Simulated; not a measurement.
# PaO, r2SCAN: a self-consistent calculation at fixed positions

Program: an electronic-structure code (development build), plane waves with its own PAW datasets. The cell is a crystal's, with a point defect. It was generated, and needn't be a real material.

## Input

Lengths are in Å, energies in eV and positions fractional. Keys for the starting density, mixing and convergence are left out.

```yaml
crystal:
  lattice:
    - [0.007751, 2.728901, 2.685155]
    - [2.693097, -0.012604, 2.705509]
    - [2.757627, 2.813785, -0.077133]
  atoms:
    - { symbol: Pa, position: [0.036668, 0.035021, 0.980014] }
    - { symbol: O, position: [0.831871, 0.674631, 0.688567] }
kpoints:
  mp_grid: { grid: [6, 6, 6], shift: [0.0, 0.0, 0.0] }
magnetization:
  spin_polarized: false
scf:
  occupations: { method: gaussian, width: 0.0344 }
  lower_state_search: "off"
hamiltonian:
  pseudopotentials: { kind: paw }
  xc: r2scan
basis:
  ecutwfc: 500
```

## Result

- Free energy: -14228.1146 eV per cell, -7114.0573 eV per atom (its zero depends on the PAW datasets)
- Energy extrapolated to zero smearing: -14228.1137 eV per cell
- Valence electrons: 19
- k-points at the start of the run: 112
- Spin: not polarised

Electrons near each atom are the smooth valence density's integral over a sphere (radii in Å: Pa 1.40, O 0.95). The spheres may overlap, only waves up to 11 Å⁻¹ are summed, and the values aren't ionic charges.

| Atom | Electrons |
|---|---|
| Pa 1 | 9.75 |
| O 2 | 5.80 |

Long-wave Fourier components of the smooth valence density, as the integral over the cell of the density times exp(-iG·r), in electrons:

| h k l | d, Å | Re | Im |
|---|---|---|---|
| 0 0 1 | 3.255 | 3.56 | 4.89 |
| 0 1 0 | 3.155 | 2.79 | 2.84 |
| 1 1 1 | 3.136 | 6.37 | -5.83 |
| 1 0 0 | 3.125 | 7.10 | 2.74 |
| 1 0 1 | 2.776 | -0.28 | 0.15 |
| 1 1 0 | 2.732 | -0.76 | -1.53 |
| 0 1 1 | 2.720 | 1.07 | -3.59 |
| 0 1 -1 | 1.982 | 4.54 | -0.26 |
| 1 1 2 | 1.968 | 3.87 | 1.69 |
| 1 0 -1 | 1.948 | 3.31 | -2.88 |
| 1 -1 0 | 1.918 | 3.02 | -2.45 |
| 2 1 1 | 1.914 | 4.15 | -1.28 |
| 1 2 1 | 1.909 | 3.19 | 1.37 |
| 1 0 2 | 1.700 | 1.30 | -2.25 |

This state isn't known to be the ground state.
